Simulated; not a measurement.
# Ca2Ti2S4, PBE with spin-orbit coupling: a self-consistent calculation at fixed positions

Program: an electronic-structure code (development build), plane waves with its own PAW datasets. The cell is a known structure type with other elements put in, then strained and with its atoms displaced. It was generated, and needn't be a real material.

## Input

Lengths are in Å, energies in eV and positions fractional. Keys for the starting density, mixing and convergence are left out.

```yaml
crystal:
  lattice:
    - [4.279014, 0.017479, 0.05143]
    - [0.016046, 4.059431, 0.076865]
    - [0.098548, 0.160442, 8.342929]
  atoms:
    - { symbol: Ca, position: [0.083422, 0.002442, 0.846265] }
    - { symbol: Ca, position: [0.594401, 0.508344, 0.151566] }
    - { symbol: Ti, position: [0.079971, 0.991262, 0.410945], spin: 1, spin_axis: [0.01181, 0.01923, 0.99975] }
    - { symbol: Ti, position: [0.590305, 0.496443, 0.589077], spin: 1, spin_axis: [0.01181, 0.01923, 0.99975] }
    - { symbol: S, position: [0.589585, 0.007067, 0.474243] }
    - { symbol: S, position: [0.083222, 0.494832, 0.526657] }
    - { symbol: S, position: [0.124039, 0.000156, 0.165143] }
    - { symbol: S, position: [0.622276, 0.507346, 0.833329] }
kpoints:
  mp_grid: { grid: [4, 5, 2], shift: [0.0, 0.0, 0.0] }
magnetization:
  noncollinear: true
  spin_orbit: true
scf:
  occupations: { method: fermi_dirac }
hamiltonian:
  pseudopotentials: { kind: paw_fr }
  xc: pbe
basis:
  ecutwfc: 420
```

## Result

- Free energy: -12249.7101 eV per cell, -1531.2138 eV per atom (its zero depends on the PAW datasets)
- Energy extrapolated to zero smearing: -12249.6368 eV per cell
- Valence electrons: 68
- k-points at the start of the run: 40
- Spin: spinor wavefunctions, with every site's spin moment under 0.01 μB

Electrons near each atom are the smooth valence density's integral over a sphere (radii in Å: Ca 1.40, Ti 1.40, S 1.32). The spheres may overlap, only waves up to 11 Å⁻¹ are summed, and the values aren't ionic charges.

| Atom | Electrons |
|---|---|
| Ca 1 | 8.49 |
| Ca 2 | 8.48 |
| Ti 3 | 12.14 |
| Ti 4 | 12.15 |
| S 5 | 5.97 |
| S 6 | 5.97 |
| S 7 | 5.65 |
| S 8 | 5.66 |

Long-wave Fourier components of the smooth valence density, as its integral over the cell times exp(-iG·r), in electrons:

| h k l | d, Å | Re | Im |
|---|---|---|---|
| 0 0 1 | 8.337 | -13.7 | 0.13 |
| 1 0 0 | 4.278 | 0.63 | 1.05 |
| 0 0 2 | 4.168 | 6.80 | -0.14 |
| 0 1 0 | 4.057 | 0.00 | 0.43 |
| 1 0 1 | 3.843 | -3.04 | -2.55 |
| 1 0 -1 | 3.770 | 2.51 | 1.86 |
| 0 1 1 | 3.704 | 0.54 | -5.46 |
| 0 1 -1 | 3.595 | -0.59 | 5.76 |
| 1 0 2 | 3.021 | 8.21 | 15.9 |
| 0 1 2 | 2.964 | -0.35 | 20.6 |
| 1 1 0 | 2.955 | 21.2 | -14.2 |
| 1 0 -2 | 2.951 | -8.14 | -15.2 |
| 1 -1 0 | 2.933 | 21.1 | -14.3 |
| 0 1 -2 | 2.854 | 0.14 | -20.4 |

This state isn't known to be the ground state.
